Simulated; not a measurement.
# Te3Au2Cl2, RPBE: a self-consistent calculation at fixed positions

Program: an electronic-structure code (development build), plane waves with its own PAW datasets. The cell is a crystal's, with a point defect. It was generated, and needn't be a real material.

## Input

Lengths are in Å, energies in eV and positions fractional. Keys for the starting density, mixing and convergence are left out.

```yaml
crystal:
  lattice:
    - [4.057318, -0.00848, 0.026327]
    - [2.041175, -6.038129, 0.036262]
    - [-0.057453, 0.034153, -8.795673]
  atoms:
    - { symbol: Te, position: [0.568674, 0.794477, 0.950125] }
    - { symbol: Te, position: [0.324056, 0.287036, 0.445612] }
    - { symbol: Te, position: [0.579993, 0.757572, 0.551239] }
    - { symbol: Au, position: [0.105812, 0.843409, 0.757587] }
    - { symbol: Au, position: [0.918893, 0.194152, 0.227178] }
    - { symbol: Cl, position: [0.797093, 0.304946, 0.750326] }
    - { symbol: Cl, position: [0.185488, 0.670504, 0.260781] }
kpoints:
  mp_grid: { grid: [5, 3, 2], shift: [0.0, 0.0, 0.0] }
magnetization:
  spin_polarized: false
scf:
  occupations: { method: fermi_dirac }
  lower_state_search: "off"
hamiltonian:
  pseudopotentials: { kind: paw }
  xc: rpbe
basis:
  ecutwfc: 420
```

## Result

- Free energy: -49459.1013 eV per cell, -7065.5859 eV per atom (its zero depends on the PAW datasets)
- Energy extrapolated to zero smearing: -49459.0313 eV per cell
- Valence electrons: 100
- k-points at the start of the run: 16
- Spin: not polarised

Electrons near each atom are the smooth valence density's integral over a sphere (radii in Å: Te 1.40, Au 1.40, Cl 1.28). The spheres may overlap, only waves up to 11 Å⁻¹ are summed, and the values aren't ionic charges.

| Atom | Electrons |
|---|---|
| Te 1 | 14.01 |
| Te 2 | 13.81 |
| Te 3 | 13.94 |
| Au 4 | 17.93 |
| Au 5 | 17.61 |
| Cl 6 | 6.11 |
| Cl 7 | 6.12 |

Long-wave Fourier components of the smooth valence density, as its integral over the cell times exp(-iG·r), in electrons:

| h k l | d, Å | Re | Im |
|---|---|---|---|
| 0 0 1 | 8.795 | -10.9 | 4.51 |
| 0 1 0 | 6.034 | 11.3 | 11.3 |
| 0 1 -1 | 4.993 | 36.4 | 3.09 |
| 0 1 1 | 4.958 | -22.7 | 15.7 |
| 0 0 2 | 4.397 | -10.8 | 5.45 |
| 1 1 0 | 3.850 | 8.68 | -14.7 |
| 1 0 0 | 3.841 | 1.39 | -1.58 |
| 0 1 -2 | 3.567 | -9.20 | 11.1 |
| 1 1 -1 | 3.546 | 7.35 | -8.97 |
| 0 1 2 | 3.541 | -5.37 | 9.18 |
| 1 0 -1 | 3.533 | 5.61 | 14.8 |
| 1 1 1 | 3.508 | 8.74 | -4.45 |
| 1 0 1 | 3.507 | 6.55 | 3.15 |
| 0 2 0 | 3.017 | -43.8 | 12.6 |

This state isn't known to be the ground state.
